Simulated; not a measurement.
# F12Mg2Pd2, r2SCAN: a self-consistent calculation at fixed positions

Program: an electronic-structure code (development build), plane waves with its own PAW datasets. The cell is a slab in vacuum. It was generated, and needn't be a real material.

## Input

Lengths are in Å, energies in eV and positions fractional. Keys for the starting density, mixing and convergence are left out.

```yaml
crystal:
  lattice:
    - [4.758289, 0.0, 0.0]
    - [-2.470247, -4.598582, 0.0]
    - [0.0, 0.0, 24.94852489]
  atoms:
    - { symbol: F, position: [0.612023, 0.536006, 0.49332495] }
    - { symbol: F, position: [0.983335, 0.264158, 0.65929849] }
    - { symbol: F, position: [0.13867, 0.639285, 0.42825697] }
    - { symbol: F, position: [0.485948, 0.369752, 0.59537594] }
    - { symbol: F, position: [0.693396, 0.742316, 0.37411855] }
    - { symbol: F, position: [0.103687, 0.4283, 0.54227555] }
    - { symbol: F, position: [0.98936, 0.03841, 0.45151702] }
    - { symbol: F, position: [0.409907, 0.790561, 0.619506] }
    - { symbol: F, position: [0.146181, 0.232005, 0.34070151] }
    - { symbol: F, position: [0.508614, 0.945661, 0.52306096] }
    - { symbol: F, position: [0.562554, 0.125443, 0.40653209] }
    - { symbol: F, position: [0.902903, 0.883414, 0.56590692] }
    - { symbol: Mg, position: [0.817706, 0.3074, 0.47106917] }
    - { symbol: Mg, position: [0.176521, 0.018712, 0.63622488] }
    - { symbol: Pd, position: [0.135764, 0.912334, 0.39688682] }
    - { symbol: Pd, position: [0.517482, 0.64842, 0.55345599] }
kpoints:
  mp_grid: { grid: [4, 4, 1], shift: [0.5, 0.0, 0.0] }
magnetization:
  spin_polarized: false
scf:
  occupations: { method: fermi_dirac }
  lower_state_search: "off"
hamiltonian:
  pseudopotentials: { kind: paw }
  xc: r2scan
efield:
  axis: 3
  dipole_correction: true
basis:
  ecutwfc: 500
```

## Result

- Free energy: -27534.0831 eV per cell, -1720.8802 eV per atom (its zero depends on the PAW datasets)
- Energy extrapolated to zero smearing: -27534.0517 eV per cell
- Valence electrons: 140
- k-points at the start of the run: 8
- Spin: not polarised

Electrons near each atom are the smooth valence density's integral over a sphere (radii in Å: F 0.96, Mg 1.40, Pd 1.40). The spheres may overlap, only waves up to 11 Å⁻¹ are summed, and the values aren't ionic charges.

| Atom | Electrons |
|---|---|
| F 1 | 6.87 |
| F 2 | 6.69 |
| F 3 | 7.00 |
| F 4 | 6.89 |
| F 5 | 6.64 |
| F 6 | 6.85 |
| F 7 | 6.80 |
| F 8 | 6.74 |
| F 9 | 6.56 |
| F 10 | 6.86 |
| F 11 | 6.81 |
| F 12 | 6.94 |
| Mg 13 | 9.57 |
| Mg 14 | 9.14 |
| Pd 15 | 18.81 |
| Pd 16 | 20.19 |

Long-wave Fourier components of the smooth valence density, as its integral over the cell times exp(-iG·r), in electrons:

| h k l | d, Å | Re | Im |
|---|---|---|---|
| 0 0 1 | 24.948 | -116 | 0.85 |
| 0 0 2 | 12.474 | 59.7 | -0.94 |
| 0 0 3 | 8.316 | -2.79 | 0.79 |
| 0 0 4 | 6.237 | -27.8 | -2.06 |
| 0 0 5 | 4.990 | 27.5 | 5.94 |
| 0 1 0 | 4.599 | 11.2 | 9.03 |
| 0 1 1 | 4.522 | -4.90 | -17.5 |
| 0 1 -1 | 4.522 | -7.10 | -3.77 |
| 0 1 2 | 4.315 | -5.90 | 24.6 |
| 0 1 -2 | 4.315 | -6.75 | -0.78 |
| 1 -1 0 | 4.260 | 15.4 | 6.01 |
| 1 -1 1 | 4.199 | -21.5 | -4.35 |
| 1 -1 -1 | 4.199 | 0.13 | -5.82 |
| 1 0 0 | 4.192 | 2.18 | -8.65 |

This state isn't known to be the ground state.
